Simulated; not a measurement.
# PuO2, r2SCAN +U with spin-orbit coupling: a self-consistent calculation at fixed positions

Program: an electronic-structure code (development build), plane waves with its own PAW datasets. The cell is a known structure type with other elements put in, at an estimated volume. It was generated, and needn't be a real material.

## Input

Lengths are in Å, energies in eV and positions fractional. Keys for the starting density, mixing and convergence are left out.

```yaml
crystal:
  lattice:
    - [0.0, 2.6976014, 2.6976014]
    - [2.6976014, 0.0, 2.6976014]
    - [2.6976014, 2.6976014, 0.0]
  atoms:
    - { symbol: Pu, position: [0.0, 0.0, 0.0] }
    - { symbol: O, position: [0.25, 0.25, 0.25] }
    - { symbol: O, position: [0.75, 0.75, 0.75] }
kpoints:
  mp_grid: { grid: [6, 6, 6], shift: [0.0, 0.0, 0.0] }
magnetization:
  noncollinear: true
  spin_orbit: true
scf:
  occupations: { method: fermi_dirac, width: 0.0267 }
hamiltonian:
  pseudopotentials: { kind: paw_fr }
  xc: r2scan
  hubbard:
    projectors: all-electron-ortho-atomic
    sites: [{ species: Pu, l: f, u_eff: 2.23 }]
basis:
  ecutwfc: 500
```

## Result

- Free energy: -16190.3135 eV per cell, -5396.7712 eV per atom (its zero depends on the PAW datasets)
- Energy extrapolated to zero smearing: -16190.3135 eV per cell
- Valence electrons: 28
- k-points at the start of the run: 112 (the crystal's symmetry wasn't imposed)
- Spin: spinor wavefunctions, with every site's spin moment under 0.01 μB

Electrons near each atom are the smooth valence density's integral over a sphere (radii in Å: Pu 1.40, O 0.95). The spheres may overlap, only waves up to 11 Å⁻¹ are summed, and the values aren't ionic charges.

| Atom | Electrons |
|---|---|
| Pu 1 | 13.15 |
| O 2 | 5.78 |
| O 3 | 5.78 |

Eigenvalues of the Hubbard occupation matrices (spin and orbital together):

- Pu 1 5f: 0.04 0.04 0.05 0.05 0.06 0.06 0.06 0.06 0.16 0.16 0.99 0.99 0.99 0.99

Long-wave Fourier components of the smooth valence density, as the integral over the cell of the density times exp(-iG·r), in electrons:

| h k l | d, Å | Re | Im |
|---|---|---|---|
| 0 0 1 | 3.115 | 7.70 | 0.00 |
| 0 1 0 | 3.115 | 7.70 | 0.00 |
| 1 0 0 | 3.115 | 7.70 | 0.00 |
| 1 1 1 | 3.115 | 7.71 | 0.00 |
| 0 1 1 | 2.698 | -2.17 | 0.00 |
| 1 0 1 | 2.698 | -2.17 | 0.00 |
| 1 1 0 | 2.698 | -2.17 | 0.00 |
| 0 1 -1 | 1.907 | 8.70 | 0.00 |
| 1 0 -1 | 1.907 | 8.70 | 0.00 |
| 1 1 2 | 1.907 | 8.69 | 0.00 |
| 1 2 1 | 1.907 | 8.69 | 0.00 |
| 1 -1 0 | 1.907 | 8.70 | 0.00 |
| 2 1 1 | 1.907 | 8.69 | 0.00 |
| 0 1 2 | 1.627 | 1.68 | 0.00 |

A later search on this cell and these settings reached a lower state, so the state above isn't the ground state. An open f shell has many self-consistent states, and a run often ends in a higher one.
